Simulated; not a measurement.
# WNaSe2, PBE: a self-consistent calculation at fixed positions

Program: an electronic-structure code (development build), plane waves with its own PAW datasets. The cell is disordered. It was generated, and needn't be a real material.

## Input

Lengths are in Å, energies in eV and positions fractional. Keys for the starting density, mixing and convergence are left out.

```yaml
crystal:
  lattice:
    - [4.92016, 0.088088, -0.368682]
    - [-0.113046, 4.008724, -0.57635]
    - [0.009095, 0.600428, 4.304748]
  atoms:
    - { symbol: W, position: [0.684426, 0.482271, 0.685714] }
    - { symbol: Na, position: [0.186611, 0.936544, 0.725117] }
    - { symbol: Se, position: [0.798797, 0.060972, 0.200698] }
    - { symbol: Se, position: [0.329448, 0.438363, 0.157582] }
kpoints:
  mp_grid: { grid: [4, 5, 4], shift: [0.0, 0.0, 0.5] }
magnetization:
  spin_polarized: false
scf:
  occupations: { method: fermi_dirac }
  lower_state_search: "off"
hamiltonian:
  pseudopotentials: { kind: paw }
  xc: pbe
basis:
  ecutwfc: 420
```

## Result

- Free energy: -22806.5752 eV per cell, -5701.6438 eV per atom (its zero depends on the PAW datasets)
- Energy extrapolated to zero smearing: -22806.4933 eV per cell
- Valence electrons: 55
- k-points at the start of the run: 40
- Spin: not polarised

Electrons near each atom are the smooth valence density's integral over a sphere (radii in Å: W 1.40, Na 1.40, Se 1.40). The spheres may overlap, only waves up to 11 Å⁻¹ are summed, and the values aren't ionic charges.

| Atom | Electrons |
|---|---|
| W 1 | 11.99 |
| Na 2 | 8.41 |
| Se 3 | 14.89 |
| Se 4 | 14.93 |

Long-wave Fourier components of the smooth valence density, as its integral over the cell times exp(-iG·r), in electrons:

| h k l | d, Å | Re | Im |
|---|---|---|---|
| 1 0 0 | 4.923 | -3.69 | 3.57 |
| 0 0 1 | 4.336 | 6.04 | -6.69 |
| 0 1 0 | 4.051 | -2.62 | -7.76 |
| 1 0 -1 | 3.372 | -2.53 | -5.14 |
| 1 0 1 | 3.147 | 0.55 | -2.96 |
| 1 1 0 | 3.128 | 17.1 | 8.36 |
| 1 -1 0 | 3.128 | 10.0 | 4.15 |
| 0 1 -1 | 2.967 | 8.40 | -1.78 |
| 0 1 1 | 2.954 | -9.54 | -5.22 |
| 1 1 -1 | 2.596 | -23.8 | 9.96 |
| 1 -1 -1 | 2.587 | -22.6 | 13.6 |
| 1 -1 1 | 2.489 | 28.1 | 5.34 |
| 1 1 1 | 2.482 | 24.0 | 10.3 |
| 2 0 0 | 2.461 | -20.7 | 4.92 |

This state isn't known to be the ground state.
